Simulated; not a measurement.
# Rb2O6N2, r2SCAN: a self-consistent calculation at fixed positions

Program: an electronic-structure code (development build), plane waves with its own PAW datasets. The cell is strained, with displaced atoms. It was generated, and needn't be a real material.

## Input

Lengths are in Å, energies in eV and positions fractional. Keys for the starting density, mixing and convergence are left out.

```yaml
crystal:
  lattice:
    - [5.510437, 0.054549, 0.125127]
    - [0.049871, 5.084304, 0.053539]
    - [0.10594, 0.049581, 4.810518]
  atoms:
    - { symbol: Rb, position: [0.005664, 0.49005, 0.609144] }
    - { symbol: Rb, position: [0.505393, 0.002399, 0.397763] }
    - { symbol: O, position: [0.998443, 0.012826, 0.259177] }
    - { symbol: O, position: [0.48611, 0.498669, 0.733855] }
    - { symbol: O, position: [0.188089, 0.993769, 0.878412] }
    - { symbol: O, position: [0.823022, 0.988818, 0.885027] }
    - { symbol: O, position: [0.69406, 0.483729, 0.131721] }
    - { symbol: O, position: [0.314282, 0.496164, 0.129511] }
    - { symbol: "N", position: [0.000337, 0.008574, 0.98411] }
    - { symbol: "N", position: [0.50474, 0.506874, 0.01691] }
kpoints:
  mp_grid: { grid: [3, 4, 4], shift: [0.5, 0.0, 0.5] }
magnetization:
  spin_polarized: false
scf:
  occupations: { method: fermi_dirac }
  lower_state_search: "off"
hamiltonian:
  pseudopotentials: { kind: paw }
  xc: r2scan
basis:
  ecutwfc: 500
```

## Result

- Free energy: -10729.7710 eV per cell, -1072.9771 eV per atom (its zero depends on the PAW datasets)
- Energy extrapolated to zero smearing: -10729.7710 eV per cell
- Valence electrons: 64
- k-points at the start of the run: 24
- Spin: not polarised

Electrons near each atom are the smooth valence density's integral over a sphere (radii in Å: Rb 1.40, O 0.95, N 1.02). The spheres may overlap, only waves up to 11 Å⁻¹ are summed, and the values aren't ionic charges.

| Atom | Electrons |
|---|---|
| Rb 1 | 7.50 |
| Rb 2 | 7.50 |
| O 3 | 5.93 |
| O 4 | 5.82 |
| O 5 | 6.32 |
| O 6 | 6.37 |
| O 7 | 6.11 |
| O 8 | 6.23 |
| N 9 | 7.66 |
| N 10 | 6.96 |

Long-wave Fourier components of the smooth valence density, as the integral over the cell of the density times exp(-iG·r), in electrons:

| h k l | d, Å | Re | Im |
|---|---|---|---|
| 1 0 0 | 5.506 | 0.50 | -0.39 |
| 0 1 0 | 5.083 | 0.04 | -1.14 |
| 0 0 1 | 4.806 | 11.9 | -0.43 |
| 1 1 0 | 3.771 | 14.2 | 0.01 |
| 1 0 1 | 3.703 | 1.94 | 2.73 |
| 1 -1 0 | 3.700 | 13.7 | 0.99 |
| 1 0 -1 | 3.543 | -0.20 | -2.22 |
| 0 1 1 | 3.528 | -0.38 | -1.43 |
| 0 1 -1 | 3.458 | 1.59 | 1.88 |
| 1 1 1 | 3.034 | 16.3 | -0.61 |
| 1 -1 1 | 2.953 | 16.0 | -0.30 |
| 1 -1 -1 | 2.910 | 15.8 | -0.70 |
| 1 1 -1 | 2.903 | 16.4 | 0.28 |
| 2 0 0 | 2.753 | 9.12 | 0.82 |

This state isn't known to be the ground state.
